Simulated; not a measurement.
# CoRb2F6, r2SCAN: a self-consistent calculation at fixed positions

Program: an electronic-structure code (development build), plane waves with its own PAW datasets. The cell is a known structure type with other elements put in, at an estimated volume. It was generated, and needn't be a real material.

## Input

Lengths are in Å, energies in eV and positions fractional. Keys for the starting density, mixing and convergence are left out.

```yaml
crystal:
  lattice:
    - [0.0, 4.24023976, 4.24023976]
    - [4.24023976, 0.0, 4.24023976]
    - [4.24023976, 4.24023976, 0.0]
  atoms:
    - { symbol: Co, position: [0.0, 0.0, 0.0], spin: 5.0 }
    - { symbol: Rb, position: [0.25, 0.25, 0.25] }
    - { symbol: Rb, position: [0.75, 0.75, 0.75] }
    - { symbol: F, position: [0.784979196, 0.215020804, 0.215020804] }
    - { symbol: F, position: [0.215020804, 0.784979196, 0.784979196] }
    - { symbol: F, position: [0.215020804, 0.784979196, 0.215020804] }
    - { symbol: F, position: [0.784979196, 0.215020804, 0.784979196] }
    - { symbol: F, position: [0.215020804, 0.215020804, 0.784979196] }
    - { symbol: F, position: [0.784979196, 0.784979196, 0.215020804] }
kpoints:
  mp_grid: { grid: [4, 4, 4], shift: [0.0, 0.0, 0.0] }
magnetization:
  spin_polarized: true
scf:
  occupations: { method: fermi_dirac }
hamiltonian:
  pseudopotentials: { kind: paw }
  xc: r2scan
basis:
  ecutwfc: 500
```

## Result

- Free energy: -16551.7623 eV per cell, -1839.0847 eV per atom (its zero depends on the PAW datasets)
- Energy extrapolated to zero smearing: -16551.7600 eV per cell
- Valence electrons: 77
- k-points at the start of the run: 36 (the crystal's symmetry wasn't imposed)
- Spin: collinear
- Total spin moment of the cell: about 1.0 μB

Electrons near each atom are the smooth valence density's integral over a sphere (radii in Å: Co 1.39, Rb 1.40, F 0.96). The spheres may overlap, only waves up to 11 Å⁻¹ are summed, and the values aren't ionic charges. The spin moments are the program's own, from other spheres that don't overlap.

| Atom | Electrons | Spin moment, μB |
|---|---|---|
| Co 1 | 18.32 | 0.86 |
| Rb 2 | 7.47 | 0.00 |
| Rb 3 | 7.47 | 0.00 |
| F 4 | 6.70 | 0.01 |
| F 5 | 6.70 | 0.01 |
| F 6 | 6.70 | 0.01 |
| F 7 | 6.70 | 0.01 |
| F 8 | 6.70 | 0.01 |
| F 9 | 6.70 | 0.01 |

Long-wave Fourier components of the smooth valence density, as its integral over the cell times exp(-iG·r), in electrons:

| h k l | d, Å | Re | Im |
|---|---|---|---|
| 0 0 1 | 4.896 | 23.0 | 0.00 |
| 0 1 0 | 4.896 | 23.0 | 0.00 |
| 1 0 0 | 4.896 | 23.0 | 0.00 |
| 1 1 1 | 4.896 | 23.0 | 0.00 |
| 0 1 1 | 4.240 | 16.0 | 0.00 |
| 1 0 1 | 4.240 | 16.0 | 0.00 |
| 1 1 0 | 4.240 | 16.0 | 0.00 |
| 0 1 -1 | 2.998 | 11.7 | 0.00 |
| 1 0 -1 | 2.998 | 11.6 | 0.00 |
| 1 1 2 | 2.998 | 11.6 | 0.00 |
| 1 2 1 | 2.998 | 11.7 | 0.00 |
| 1 -1 0 | 2.998 | 11.7 | 0.00 |
| 2 1 1 | 2.998 | 11.6 | 0.00 |
| 0 1 2 | 2.557 | 9.41 | 0.00 |

This state isn't known to be the ground state.
